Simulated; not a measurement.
# Zn5NiMo2N8, r2SCAN: a self-consistent calculation at fixed positions

Program: an electronic-structure code (development build), plane waves with its own PAW datasets. The cell is a crystal's, with a point defect. It was generated, and needn't be a real material.

## Input

Lengths are in Å, energies in eV and positions fractional. Keys for the starting density, mixing and convergence are left out.

```yaml
crystal:
  lattice:
    - [6.444676, 0.017966, -0.015263]
    - [0.015563, 5.650713, -0.006152]
    - [-0.012379, -0.00576, 5.187315]
  atoms:
    - { symbol: Zn, position: [0.256289, 0.849628, 0.655208] }
    - { symbol: Zn, position: [0.249944, 0.165824, 0.12693] }
    - { symbol: Zn, position: [0.753085, 0.845052, 0.658602] }
    - { symbol: Zn, position: [0.781296, 0.144492, 0.164996] }
    - { symbol: Ni, position: [0.999107, 0.328058, 0.68202] }
    - { symbol: Zn, position: [0.523192, 0.669234, 0.168002] }
    - { symbol: Mo, position: [0.010161, 0.684091, 0.155244] }
    - { symbol: Mo, position: [0.502793, 0.314846, 0.667379] }
    - { symbol: "N", position: [0.742979, 0.8272, 0.00381] }
    - { symbol: "N", position: [0.743529, 0.180785, 0.526332] }
    - { symbol: "N", position: [0.253797, 0.862467, 0.033174] }
    - { symbol: "N", position: [0.241595, 0.190797, 0.540673] }
    - { symbol: "N", position: [0.989798, 0.280086, 0.118505] }
    - { symbol: "N", position: [0.511185, 0.714711, 0.614658] }
    - { symbol: "N", position: [0.009108, 0.658611, 0.628876] }
    - { symbol: "N", position: [0.495619, 0.333491, 0.090096] }
kpoints:
  mp_grid: { grid: [3, 3, 4], shift: [0.0, 0.5, 0.0] }
magnetization:
  spin_polarized: false
scf:
  occupations: { method: fermi_dirac }
  lower_state_search: "off"
hamiltonian:
  pseudopotentials: { kind: paw }
  xc: r2scan
total_charge: -2
basis:
  ecutwfc: 500
```

## Result

- Free energy: -35457.8599 eV per cell, -2216.1162 eV per atom (its zero depends on the PAW datasets)
- Energy extrapolated to zero smearing: -35457.7389 eV per cell
- Valence electrons: 148
- k-points at the start of the run: 19
- Spin: not polarised

Electrons near each atom are the smooth valence density's integral over a sphere (radii in Å: Zn 1.40, Ni 1.38, Mo 1.40, N 1.02). The spheres may overlap, only waves up to 11 Å⁻¹ are summed, and the values aren't ionic charges.

| Atom | Electrons |
|---|---|
| Zn 1 | 12.46 |
| Zn 2 | 12.84 |
| Zn 3 | 12.92 |
| Zn 4 | 13.08 |
| Ni 5 | 18.16 |
| Zn 6 | 11.88 |
| Mo 7 | 12.71 |
| Mo 8 | 13.07 |
| N 9 | 5.11 |
| N 10 | 5.10 |
| N 11 | 5.10 |
| N 12 | 5.00 |
| N 13 | 5.24 |
| N 14 | 5.06 |
| N 15 | 4.90 |
| N 16 | 4.97 |

Long-wave Fourier components of the smooth valence density, as its integral over the cell times exp(-iG·r), in electrons:

| h k l | d, Å | Re | Im |
|---|---|---|---|
| 1 0 0 | 6.444 | 7.61 | 1.13 |
| 0 1 0 | 5.651 | 4.01 | -6.41 |
| 0 0 1 | 5.187 | 0.96 | 8.66 |
| 1 1 0 | 4.260 | -3.76 | -7.05 |
| 1 -1 0 | 4.237 | 0.31 | 6.53 |
| 1 0 -1 | 4.050 | -1.47 | -5.08 |
| 1 0 1 | 4.032 | 1.12 | 2.15 |
| 0 1 -1 | 3.825 | 0.72 | 5.62 |
| 0 1 1 | 3.817 | 3.17 | 0.69 |
| 1 1 -1 | 3.300 | -2.47 | 7.86 |
| 1 1 1 | 3.285 | 4.58 | -6.90 |
| 1 -1 -1 | 3.284 | 8.21 | 2.78 |
| 1 -1 1 | 3.279 | 4.33 | -8.65 |
| 2 0 0 | 3.222 | 4.50 | -0.40 |

This state isn't known to be the ground state.
